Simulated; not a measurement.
# ZnHo, PBE: a self-consistent calculation at fixed positions

Program: an electronic-structure code (development build), plane waves with its own PAW datasets. The cell is a known structure type with other elements put in, then strained and with its atoms displaced. It was generated, and needn't be a real material.

## Input

Lengths are in Å, energies in eV and positions fractional. Keys for the starting density, mixing and convergence are left out.

```yaml
crystal:
  lattice:
    - [3.408505, -0.031677, 0.004829]
    - [-0.031677, 3.401088, -0.000521]
    - [0.004829, -0.000521, 3.361108]
  atoms:
    - { symbol: Zn, position: [0.009375, 0.975959, 0.006792] }
    - { symbol: Ho, position: [0.517772, 0.498385, 0.529295] }
kpoints:
  mp_grid: { grid: [5, 5, 5], shift: [0.5, 0.5, 0.5] }
magnetization:
  spin_polarized: false
scf:
  occupations: { method: fermi_dirac }
  lower_state_search: "off"
hamiltonian:
  pseudopotentials: { kind: paw }
  xc: pbe
basis:
  ecutwfc: 420
```

## Result

- Free energy: -14636.5489 eV per cell, -7318.2744 eV per atom (its zero depends on the PAW datasets)
- Energy extrapolated to zero smearing: -14636.2396 eV per cell
- Valence electrons: 33
- k-points at the start of the run: 63
- Spin: not polarised

Electrons near each atom are the smooth valence density's integral over a sphere (radii in Å: Zn 1.40, Ho 1.40). The spheres may overlap, only waves up to 11 Å⁻¹ are summed, and the values aren't ionic charges.

| Atom | Electrons |
|---|---|
| Zn 1 | 11.42 |
| Ho 2 | 19.08 |

Long-wave Fourier components of the smooth valence density, as its integral over the cell times exp(-iG·r), in electrons:

| h k l | d, Å | Re | Im |
|---|---|---|---|
| 1 0 0 | 3.408 | -5.59 | 1.11 |
| 0 1 0 | 3.401 | -5.76 | 1.22 |
| 0 0 1 | 3.361 | -5.37 | 2.30 |
| 1 -1 0 | 2.430 | 18.6 | -2.93 |
| 1 0 1 | 2.397 | 18.1 | -4.05 |
| 0 1 -1 | 2.391 | 18.3 | 3.59 |
| 0 1 1 | 2.390 | 18.4 | -1.17 |
| 1 0 -1 | 2.390 | 18.6 | 0.70 |
| 1 1 0 | 2.385 | 18.5 | -0.48 |
| 1 -1 1 | 1.971 | -2.87 | 1.25 |
| 1 -1 -1 | 1.967 | -3.16 | -1.61 |
| 1 1 1 | 1.947 | -2.66 | 2.89 |
| 1 1 -1 | 1.944 | -3.04 | 0.07 |
| 2 0 0 | 1.704 | 12.8 | -2.31 |

This state isn't known to be the ground state.
